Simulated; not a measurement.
# As6Ag2Rb2, a composed functional: a self-consistent calculation at fixed positions

Program: an electronic-structure code (development build), plane waves with its own PAW datasets. The cell is a known structure type with other elements put in, then strained and with its atoms displaced. It was generated, and needn't be a real material.

## Input

Lengths are in Å, energies in eV and positions fractional. Keys for the starting density, mixing and convergence are left out.

```yaml
crystal:
  lattice:
    - [-3.350299, 3.451476, 4.648093]
    - [3.350265, -3.466187, 4.659271]
    - [3.45367, 3.569558, -4.659297]
  atoms:
    - { symbol: As, position: [0.719892, 0.234134, 0.949882] }
    - { symbol: As, position: [0.229335, 0.225663, 0.48798] }
    - { symbol: As, position: [0.256049, 0.770761, 0.033369] }
    - { symbol: As, position: [0.754952, 0.722321, 0.469174] }
    - { symbol: Ag, position: [0.482749, 0.954029, 0.464515] }
    - { symbol: Ag, position: [0.016269, 0.503252, 0.503727] }
    - { symbol: Rb, position: [0.273815, 0.236641, 0.98133] }
    - { symbol: Rb, position: [0.711485, 0.739483, 0.967499] }
    - { symbol: As, position: [0.740311, 0.221546, 0.473943] }
    - { symbol: As, position: [0.232173, 0.756056, 0.477534] }
kpoints:
  mp_grid: { grid: [3, 4, 4], shift: [0.0, 0.5, 0.5] }
magnetization:
  spin_polarized: false
scf:
  occupations: { method: cold, width: 0.0365 }
  lower_state_search: "off"
hamiltonian:
  pseudopotentials: { kind: paw }
  xc: { exchange: r2scan, correlation: pbesol }
basis:
  ecutwfc: 500
```

## Result

- Free energy: -51007.0266 eV per cell, -5100.7027 eV per atom (its zero depends on the PAW datasets)
- Energy extrapolated to zero smearing: -51007.0269 eV per cell
- Valence electrons: 146
- k-points at the start of the run: 24
- Spin: not polarised

Electrons near each atom are the smooth valence density's integral over a sphere (radii in Å: As 1.40, Ag 1.40, Rb 1.40). The spheres may overlap, only waves up to 11 Å⁻¹ are summed, and the values aren't ionic charges.

| Atom | Electrons |
|---|---|
| As 1 | 13.93 |
| As 2 | 14.02 |
| As 3 | 14.24 |
| As 4 | 14.10 |
| Ag 5 | 19.02 |
| Ag 6 | 18.60 |
| Rb 7 | 7.57 |
| Rb 8 | 7.54 |
| As 9 | 14.00 |
| As 10 | 14.36 |

Long-wave Fourier components of the smooth valence density, as its integral over the cell times exp(-iG·r), in electrons:

| h k l | d, Å | Re | Im |
|---|---|---|---|
| 0 1 -1 | 5.612 | -6.90 | -0.68 |
| 1 0 0 | 5.595 | -2.84 | -3.65 |
| 0 1 0 | 5.492 | 4.98 | 5.16 |
| 1 0 -1 | 5.491 | -2.87 | 0.11 |
| 0 0 1 | 4.959 | -44.5 | -7.05 |
| 1 -1 0 | 4.813 | -44.0 | -1.78 |
| 1 1 -1 | 4.654 | 43.4 | 3.65 |
| 1 -1 1 | 3.509 | 15.6 | 0.56 |
| 1 -1 -1 | 3.401 | 15.0 | -6.37 |
| 1 1 -2 | 3.397 | -15.7 | 0.67 |
| 1 1 0 | 3.390 | -14.1 | -4.67 |
| 0 2 -1 | 3.349 | -14.8 | 1.30 |
| 2 0 -1 | 3.342 | -14.6 | 0.69 |
| 0 1 -2 | 2.993 | -3.53 | -2.12 |

This state isn't known to be the ground state.
